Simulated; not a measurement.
# Be2K2F8BiH12B4, revPBE: a self-consistent calculation at fixed positions

Program: an electronic-structure code (development build), plane waves with its own PAW datasets. The cell is a stack of two films. It was generated, and needn't be a real material.

## Input

Lengths are in Å, energies in eV and positions fractional. Keys for the starting density, mixing and convergence are left out.

```yaml
crystal:
  lattice:
    - [5.506394, 0.056003, -0.051419]
    - [1.273184, -6.677963, -0.075823]
    - [-0.082723, 0.084459, 8.772356]
  atoms:
    - { symbol: Be, position: [0.488201, 0.619654, 0.048672] }
    - { symbol: Be, position: [0.643865, 0.293234, 0.470192] }
    - { symbol: K, position: [0.775412, 0.040391, 0.149076] }
    - { symbol: K, position: [0.362625, 0.869188, 0.361961] }
    - { symbol: F, position: [0.598074, 0.393985, 0.085949] }
    - { symbol: F, position: [0.536974, 0.516232, 0.433891] }
    - { symbol: Bi, position: [0.06151, 0.457055, 0.260861] }
    - { symbol: F, position: [0.218866, 0.702664, 0.114317] }
    - { symbol: F, position: [0.905768, 0.792255, 0.38888] }
    - { symbol: F, position: [0.67886, 0.700213, 0.117102] }
    - { symbol: F, position: [0.918981, 0.207255, 0.402333] }
    - { symbol: F, position: [0.481827, 0.206184, 0.403452] }
    - { symbol: F, position: [0.2374, 0.119895, 0.125542] }
    - { symbol: H, position: [0.362623, 0.941483, 0.837042] }
    - { symbol: H, position: [0.229088, 0.441088, 0.870657] }
    - { symbol: H, position: [0.82734, 0.938844, 0.638412] }
    - { symbol: H, position: [0.958151, 0.431435, 0.60499] }
    - { symbol: H, position: [0.046448, 0.816146, 0.797219] }
    - { symbol: H, position: [0.540193, 0.313217, 0.90948] }
    - { symbol: H, position: [0.134736, 0.064139, 0.677375] }
    - { symbol: H, position: [0.649673, 0.563058, 0.561763] }
    - { symbol: H, position: [0.295265, 0.794465, 0.64177] }
    - { symbol: H, position: [0.478895, 0.297503, 0.598678] }
    - { symbol: H, position: [0.882436, 0.081411, 0.834947] }
    - { symbol: H, position: [0.698377, 0.580266, 0.872708] }
    - { symbol: B, position: [0.24154, 0.900471, 0.739533] }
    - { symbol: B, position: [0.348702, 0.405604, 0.968194] }
    - { symbol: B, position: [0.955037, 0.973168, 0.738817] }
    - { symbol: B, position: [0.633961, 0.479691, 0.968658] }
kpoints:
  mp_grid: { grid: [4, 3, 2], shift: [0.0, 0.0, 0.0] }
magnetization:
  spin_polarized: false
scf:
  occupations: { method: gaussian, width: 0.1324 }
  lower_state_search: "off"
hamiltonian:
  pseudopotentials: { kind: paw }
  xc: revpbe
basis:
  ecutwfc: 420
```

## Result

- Free energy: -22962.3342 eV per cell, -791.8046 eV per atom (its zero depends on the PAW datasets)
- Energy extrapolated to zero smearing: -22962.3058 eV per cell
- Valence electrons: 117
- k-points at the start of the run: 14
- Spin: not polarised

Electrons near each atom are the smooth valence density's integral over a sphere (radii in Å: Be 1.31, K 1.40, F 0.96, Bi 1.40, H 0.66, B 1.15). The spheres may overlap, only waves up to 11 Å⁻¹ are summed, and the values aren't ionic charges.

| Atom | Electrons |
|---|---|
| Be 1 | 6.61 |
| Be 2 | 6.41 |
| K 3 | 7.88 |
| K 4 | 7.89 |
| F 5 | 7.12 |
| F 6 | 6.76 |
| Bi 7 | 12.49 |
| F 8 | 6.74 |
| F 9 | 6.65 |
| F 10 | 6.84 |
| F 11 | 6.74 |
| F 12 | 6.89 |
| F 13 | 6.64 |
| H 14 | 0.84 |
| H 15 | 0.87 |
| H 16 | 0.82 |
| H 17 | 0.51 |
| H 18 | 0.79 |
| H 19 | 0.85 |
| H 20 | 0.75 |
| H 21 | 0.47 |
| H 22 | 0.87 |
| H 23 | 0.64 |
| H 24 | 0.85 |
| H 25 | 0.76 |
| B 26 | 3.84 |
| B 27 | 3.50 |
| B 28 | 3.90 |
| B 29 | 5.46 |

Long-wave Fourier components of the smooth valence density, as its integral over the cell times exp(-iG·r), in electrons:

| h k l | d, Å | Re | Im |
|---|---|---|---|
| 0 0 1 | 8.770 | 0.89 | -44.7 |
| 0 1 0 | 6.690 | -6.53 | -1.71 |
| 1 0 0 | 5.419 | -2.94 | 0.29 |
| 0 1 -1 | 5.369 | -3.42 | -4.34 |
| 0 1 1 | 5.270 | -7.23 | 10.9 |
| 1 0 -1 | 4.641 | -4.54 | 0.33 |
| 1 1 0 | 4.631 | 10.4 | -0.28 |
| 1 0 1 | 4.580 | -2.84 | -3.95 |
| 0 0 2 | 4.385 | 0.86 | 0.96 |
| 1 1 -1 | 4.140 | -0.17 | -9.03 |
| 1 1 1 | 4.051 | 1.78 | 8.41 |
| 1 -1 0 | 3.888 | 4.92 | -5.43 |
| 0 1 -2 | 3.700 | -12.7 | -3.02 |
| 0 1 2 | 3.635 | -3.17 | -5.32 |

This state isn't known to be the ground state.
